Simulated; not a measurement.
# OLa, r2SCAN: a self-consistent calculation at fixed positions

Program: an electronic-structure code (development build), plane waves with its own PAW datasets. The cell is a known structure type with other elements put in, at an estimated volume. It was generated, and needn't be a real material.

## Input

Lengths are in Å, energies in eV and positions fractional. Keys for the starting density, mixing and convergence are left out.

```yaml
crystal:
  lattice:
    - [0.0, 2.544151, 2.544151]
    - [2.544151, 0.0, 2.544151]
    - [2.544151, 2.544151, 0.0]
  atoms:
    - { symbol: O, position: [0.5, 0.5, 0.5] }
    - { symbol: La, position: [0.0, 0.0, 0.0] }
kpoints:
  mp_grid: { grid: [6, 6, 6], shift: [0.0, 0.0, 0.0] }
magnetization:
  spin_polarized: false
scf:
  occupations: { method: fermi_dirac }
  lower_state_search: "off"
hamiltonian:
  pseudopotentials: { kind: paw }
  xc: r2scan
basis:
  ecutwfc: 500
```

## Result

- Free energy: -6836.8063 eV per cell, -3418.4032 eV per atom (its zero depends on the PAW datasets)
- Energy extrapolated to zero smearing: -6836.7985 eV per cell
- Valence electrons: 17
- k-points at the start of the run: 16
- Spin: not polarised

Electrons near each atom are the smooth valence density's integral over a sphere (radii in Å: O 0.95, La 1.40). The spheres may overlap, only waves up to 11 Å⁻¹ are summed, and the values aren't ionic charges.

| Atom | Electrons |
|---|---|
| O 1 | 5.70 |
| La 2 | 8.38 |

Long-wave Fourier components of the smooth valence density, as its integral over the cell times exp(-iG·r), in electrons:

| h k l | d, Å | Re | Im |
|---|---|---|---|
| 0 0 1 | 2.938 | -0.58 | 0.00 |
| 0 1 0 | 2.938 | -0.58 | 0.00 |
| 1 0 0 | 2.938 | -0.58 | 0.00 |
| 1 1 1 | 2.938 | -0.58 | 0.00 |
| 0 1 1 | 2.544 | 6.91 | 0.00 |
| 1 0 1 | 2.544 | 6.91 | 0.00 |
| 1 1 0 | 2.544 | 6.91 | 0.00 |
| 1 2 1 | 1.799 | 3.38 | 0.00 |
| 2 1 1 | 1.799 | 3.38 | 0.00 |
| 0 1 -1 | 1.799 | 3.38 | 0.00 |
| 1 0 -1 | 1.799 | 3.38 | 0.00 |
| 1 1 2 | 1.799 | 3.38 | 0.00 |
| 1 -1 0 | 1.799 | 3.38 | 0.00 |
| 0 1 2 | 1.534 | -1.69 | 0.00 |

This state isn't known to be the ground state.
